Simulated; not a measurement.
# YSb, r2SCAN0: a self-consistent calculation at fixed positions

Program: an electronic-structure code (development build), plane waves with its own PAW datasets. The cell is a known structure type with other elements put in, at an estimated volume. It was generated, and needn't be a real material.

## Input

Lengths are in Å, energies in eV and positions fractional. Keys for the starting density, mixing and convergence are left out.

```yaml
crystal:
  lattice:
    - [0.0, 3.022402, 3.022402]
    - [3.022402, 0.0, 3.022402]
    - [3.022402, 3.022402, 0.0]
  atoms:
    - { symbol: "Y", position: [0.0, 0.0, 0.0] }
    - { symbol: Sb, position: [0.5, 0.5, 0.5] }
kpoints:
  mp_grid: { grid: [3, 3, 3], shift: [0, 0, 0] }
magnetization:
  spin_polarized: false
scf:
  occupations: { method: fermi_dirac }
hamiltonian:
  pseudopotentials: { kind: paw }
  xc: r2scan0
basis:
  ecutwfc: 500
```

## Result

The hybrid ran on the mesh above. Its free energy and density were then corrected to a 5×5×5 mesh, by adding the change that an r2SCAN run showed between the two meshes.

- Free energy: -10361.2456 eV per cell, -5180.6228 eV per atom (its zero depends on the PAW datasets)
- Valence electrons: 26
- k-points at the start of the run: 4
- Spin: not polarised

Electrons near each atom are the smooth valence density's integral over a sphere (radii in Å: Y 1.40, Sb 1.40). The spheres may overlap, only waves up to 11 Å⁻¹ are summed, and the values aren't ionic charges.

| Atom | Electrons |
|---|---|
| Y 1 | 8.82 |
| Sb 2 | 13.42 |

Long-wave Fourier components of the smooth valence density, as its integral over the cell times exp(-iG·r), in electrons:

| h k l | d, Å | Re | Im |
|---|---|---|---|
| 1 1 1 | 3.490 | -4.01 | 0.00 |
| 0 1 0 | 3.490 | -4.01 | 0.00 |
| 1 0 0 | 3.490 | -4.01 | 0.00 |
| 0 0 1 | 3.490 | -4.01 | 0.00 |
| 0 1 1 | 3.022 | 14.2 | 0.00 |
| 1 0 1 | 3.022 | 14.2 | 0.00 |
| 1 1 0 | 3.022 | 14.2 | 0.00 |
| 0 1 -1 | 2.137 | 9.50 | 0.00 |
| 1 0 -1 | 2.137 | 9.50 | 0.00 |
| 1 1 2 | 2.137 | 9.50 | 0.00 |
| 1 2 1 | 2.137 | 9.50 | 0.00 |
| 1 -1 0 | 2.137 | 9.50 | 0.00 |
| 2 1 1 | 2.137 | 9.50 | 0.00 |
| 0 2 1 | 1.823 | -2.78 | 0.00 |

This state isn't known to be the ground state.
